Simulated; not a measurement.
# Os2In4, a composed functional: a self-consistent calculation at fixed positions

Program: an electronic-structure code (development build), plane waves with its own PAW datasets. The cell is a known structure type with other elements put in, at an estimated volume. It was generated, and needn't be a real material.

## Input

Lengths are in Å, energies in eV and positions fractional. Keys for the starting density, mixing and convergence are left out.

```yaml
crystal:
  lattice:
    - [5.66715877, 0.0, 0.0]
    - [0.0, 6.48243773, 0.0]
    - [0.0, 0.0, 3.1550305]
  atoms:
    - { symbol: Os, position: [0.0, 0.0, 0.0] }
    - { symbol: Os, position: [0.5, 0.5, 0.5] }
    - { symbol: In, position: [0.1701, 0.3671, 0.0] }
    - { symbol: In, position: [0.8299, 0.6329, 0.0] }
    - { symbol: In, position: [0.6701, 0.1329, 0.5] }
    - { symbol: In, position: [0.3299, 0.8671, 0.5] }
kpoints:
  mp_grid: { grid: [3, 3, 6], shift: [0.5, 0.5, 0.5] }
magnetization:
  spin_polarized: false
scf:
  occupations: { method: fermi_dirac }
  lower_state_search: "off"
hamiltonian:
  pseudopotentials: { kind: paw }
  xc: { exchange: r2scan, correlation: pbe }
basis:
  ecutwfc: 500
```

## Result

- Free energy: -45231.6269 eV per cell, -7538.6045 eV per atom (its zero depends on the PAW datasets)
- Energy extrapolated to zero smearing: -45231.5497 eV per cell
- Valence electrons: 84
- k-points at the start of the run: 12
- Spin: not polarised

Electrons near each atom are the smooth valence density's integral over a sphere (radii in Å: Os 1.40, In 1.40). The spheres may overlap, only waves up to 11 Å⁻¹ are summed, and the values aren't ionic charges.

| Atom | Electrons |
|---|---|
| Os 1 | 15.15 |
| Os 2 | 15.15 |
| In 3 | 11.80 |
| In 4 | 11.80 |
| In 5 | 11.80 |
| In 6 | 11.80 |

Long-wave Fourier components of the smooth valence density, as its integral over the cell times exp(-iG·r), in electrons:

| h k l | d, Å | Re | Im |
|---|---|---|---|
| 1 1 0 | 4.267 | 11.7 | 0.00 |
| 1 -1 0 | 4.267 | 11.7 | 0.00 |
| 0 2 0 | 3.241 | 16.6 | 0.00 |
| 0 1 1 | 2.837 | -2.01 | 0.00 |
| 0 1 -1 | 2.837 | -2.01 | 0.00 |
| 2 0 0 | 2.834 | 1.81 | 0.00 |
| 1 2 0 | 2.814 | 24.8 | 0.00 |
| 1 -2 0 | 2.814 | -24.8 | 0.00 |
| 1 0 1 | 2.757 | 30.2 | 0.00 |
| 1 0 -1 | 2.757 | 30.2 | 0.00 |
| 2 1 0 | 2.596 | -16.4 | 0.00 |
| 2 -1 0 | 2.596 | 16.4 | 0.00 |
| 1 1 1 | 2.537 | -16.6 | 0.00 |
| 1 1 -1 | 2.537 | -16.6 | 0.00 |

This state isn't known to be the ground state.
